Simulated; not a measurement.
# I4Cl4O8, PBE: a self-consistent calculation at fixed positions

Program: an electronic-structure code (development build), plane waves with its own PAW datasets. The cell is a known structure type with other elements put in, then strained and with its atoms displaced. It was generated, and needn't be a real material.

## Input

Lengths are in Å, energies in eV and positions fractional. Keys for the starting density, mixing and convergence are left out.

```yaml
crystal:
  lattice:
    - [5.707002, 0.061894, -0.169755]
    - [0.064453, 5.796934, -0.0906]
    - [-0.239878, -0.122942, 7.884618]
  atoms:
    - { symbol: I, position: [0.208383, 0.600524, 0.165799] }
    - { symbol: I, position: [0.304866, 0.403189, 0.663253] }
    - { symbol: I, position: [0.711328, 0.905536, 0.83291] }
    - { symbol: I, position: [0.801296, 0.102831, 0.327703] }
    - { symbol: Cl, position: [0.353956, 0.316675, 0.087585] }
    - { symbol: Cl, position: [0.139167, 0.677032, 0.58672] }
    - { symbol: Cl, position: [0.87157, 0.184141, 0.912684] }
    - { symbol: Cl, position: [0.633878, 0.83161, 0.427431] }
    - { symbol: O, position: [0.937819, 0.44696, 0.244354] }
    - { symbol: O, position: [0.570214, 0.561963, 0.737503] }
    - { symbol: O, position: [0.440345, 0.061028, 0.761681] }
    - { symbol: O, position: [0.064931, 0.953886, 0.258376] }
    - { symbol: O, position: [0.110351, 0.660329, 0.956943] }
    - { symbol: O, position: [0.39813, 0.333326, 0.447652] }
    - { symbol: O, position: [0.601922, 0.837976, 0.040029] }
    - { symbol: O, position: [0.893384, 0.161333, 0.549145] }
kpoints:
  mp_grid: { grid: [3, 3, 3], shift: [0.0, 0.5, 0.5] }
magnetization:
  spin_polarized: false
scf:
  occupations: { method: fermi_dirac }
  lower_state_search: "off"
hamiltonian:
  pseudopotentials: { kind: paw }
  xc: pbe
basis:
  ecutwfc: 420
```

## Result

- Free energy: -38881.9796 eV per cell, -2430.1237 eV per atom (its zero depends on the PAW datasets)
- Energy extrapolated to zero smearing: -38881.9796 eV per cell
- Valence electrons: 144
- k-points at the start of the run: 14
- Spin: not polarised

Electrons near each atom are the smooth valence density's integral over a sphere (radii in Å: I 1.40, Cl 1.28, O 0.95). The spheres may overlap, only waves up to 11 Å⁻¹ are summed, and the values aren't ionic charges.

| Atom | Electrons |
|---|---|
| I 1 | 16.17 |
| I 2 | 16.13 |
| I 3 | 16.11 |
| I 4 | 15.95 |
| Cl 5 | 6.70 |
| Cl 6 | 6.71 |
| Cl 7 | 6.67 |
| Cl 8 | 6.51 |
| O 9 | 5.65 |
| O 10 | 5.74 |
| O 11 | 5.75 |
| O 12 | 5.74 |
| O 13 | 5.78 |
| O 14 | 5.68 |
| O 15 | 5.68 |
| O 16 | 5.71 |

Long-wave Fourier components of the smooth valence density, as its integral over the cell times exp(-iG·r), in electrons:

| h k l | d, Å | Re | Im |
|---|---|---|---|
| 0 0 1 | 7.871 | -0.06 | 0.08 |
| 0 1 0 | 5.794 | 0.42 | -0.98 |
| 1 0 0 | 5.698 | 0.01 | -0.18 |
| 1 0 -1 | 4.752 | 2.45 | 20.8 |
| 0 1 -1 | 4.735 | 1.60 | 15.9 |
| 0 1 1 | 4.600 | -0.58 | 16.3 |
| 1 0 1 | 4.490 | -0.58 | -21.2 |
| 1 1 0 | 4.105 | 1.35 | 42.7 |
| 1 -1 0 | 4.021 | 0.40 | 43.0 |
| 0 0 2 | 3.936 | -18.0 | -0.76 |
| 1 1 -1 | 3.740 | -8.83 | 15.6 |
| 1 -1 -1 | 3.612 | -10.1 | -15.0 |
| 1 -1 1 | 3.551 | -9.60 | 16.0 |
| 1 1 1 | 3.547 | -10.3 | -15.2 |

This state isn't known to be the ground state.
